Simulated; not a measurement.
# Cr4O6, B3LYP5: a self-consistent calculation at fixed positions

Program: an electronic-structure code (development build), plane waves with its own PAW datasets. The cell is strained, with displaced atoms. It was generated, and needn't be a real material.

## Input

Lengths are in Å, energies in eV and positions fractional. Keys for the starting density, mixing and convergence are left out.

```yaml
crystal:
  lattice:
    - [5.38949193, -0.01526692, 0.01270993]
    - [3.07877569, 4.40034651, -0.02647614]
    - [3.09641823, 1.56694164, 4.17511957]
  atoms:
    - { symbol: Cr, position: [0.10115384, 0.09461585, 0.10016691] }
    - { symbol: Cr, position: [0.39957126, 0.39798211, 0.39812715] }
    - { symbol: Cr, position: [0.90450923, 0.90160082, 0.90073049] }
    - { symbol: Cr, position: [0.60255499, 0.59666235, 0.60036605] }
    - { symbol: O, position: [0.70164386, 0.80377721, 0.23969847] }
    - { symbol: O, position: [0.24954179, 0.69066415, 0.79885529] }
    - { symbol: O, position: [0.79026172, 0.24855976, 0.71395328] }
    - { symbol: O, position: [0.30537442, 0.19194135, 0.75274792] }
    - { symbol: O, position: [0.74830203, 0.30211602, 0.20246937] }
    - { symbol: O, position: [0.20061377, 0.75027826, 0.30000177] }
kpoints:
  mp_grid: { grid: [3, 3, 3], shift: [0, 0, 0] }
magnetization:
  spin_polarized: false
scf:
  occupations: { method: fermi_dirac }
hamiltonian:
  pseudopotentials: { kind: paw }
  xc: b3lyp5
basis:
  ecutwfc: 420
```

## Result

The hybrid ran on the mesh above. Its free energy and density were then corrected to a 5×4×4 mesh, by adding the change that a BLYP run showed between the two meshes.

- Free energy: -16909.1004 eV per cell, -1690.9100 eV per atom (its zero depends on the PAW datasets)
- Valence electrons: 92
- k-points at the start of the run: 14
- Spin: not polarised

Electrons near each atom are the smooth valence density's integral over a sphere (radii in Å: Cr 1.40, O 0.95). The spheres may overlap, only waves up to 11 Å⁻¹ are summed, and the values aren't ionic charges.

| Atom | Electrons |
|---|---|
| Cr 1 | 18.48 |
| Cr 2 | 18.34 |
| Cr 3 | 18.79 |
| Cr 4 | 18.22 |
| O 5 | 6.41 |
| O 6 | 6.50 |
| O 7 | 6.54 |
| O 8 | 6.38 |
| O 9 | 6.50 |
| O 10 | 6.49 |

Long-wave Fourier components of the smooth valence density, as its integral over the cell times exp(-iG·r), in electrons:

| h k l | d, Å | Re | Im |
|---|---|---|---|
| 1 1 1 | 4.552 | 0.44 | 0.15 |
| 0 0 1 | 4.180 | 0.87 | -0.02 |
| 0 1 0 | 4.136 | 0.29 | -0.12 |
| 1 0 0 | 4.111 | -0.24 | -0.05 |
| 1 0 1 | 3.693 | 21.9 | 0.03 |
| 1 1 0 | 3.671 | 22.5 | 0.70 |
| 0 1 1 | 3.637 | 22.5 | -0.01 |
| 1 1 2 | 2.704 | -35.6 | 0.47 |
| 2 1 1 | 2.679 | -35.0 | 0.40 |
| 1 2 1 | 2.672 | -34.4 | -1.15 |
| 0 1 -1 | 2.534 | 24.9 | 0.34 |
| 1 0 -1 | 2.504 | 25.0 | 0.32 |
| 1 -1 0 | 2.492 | 24.4 | -1.18 |
| 2 1 2 | 2.326 | -0.91 | 0.65 |

This state isn't known to be the ground state.
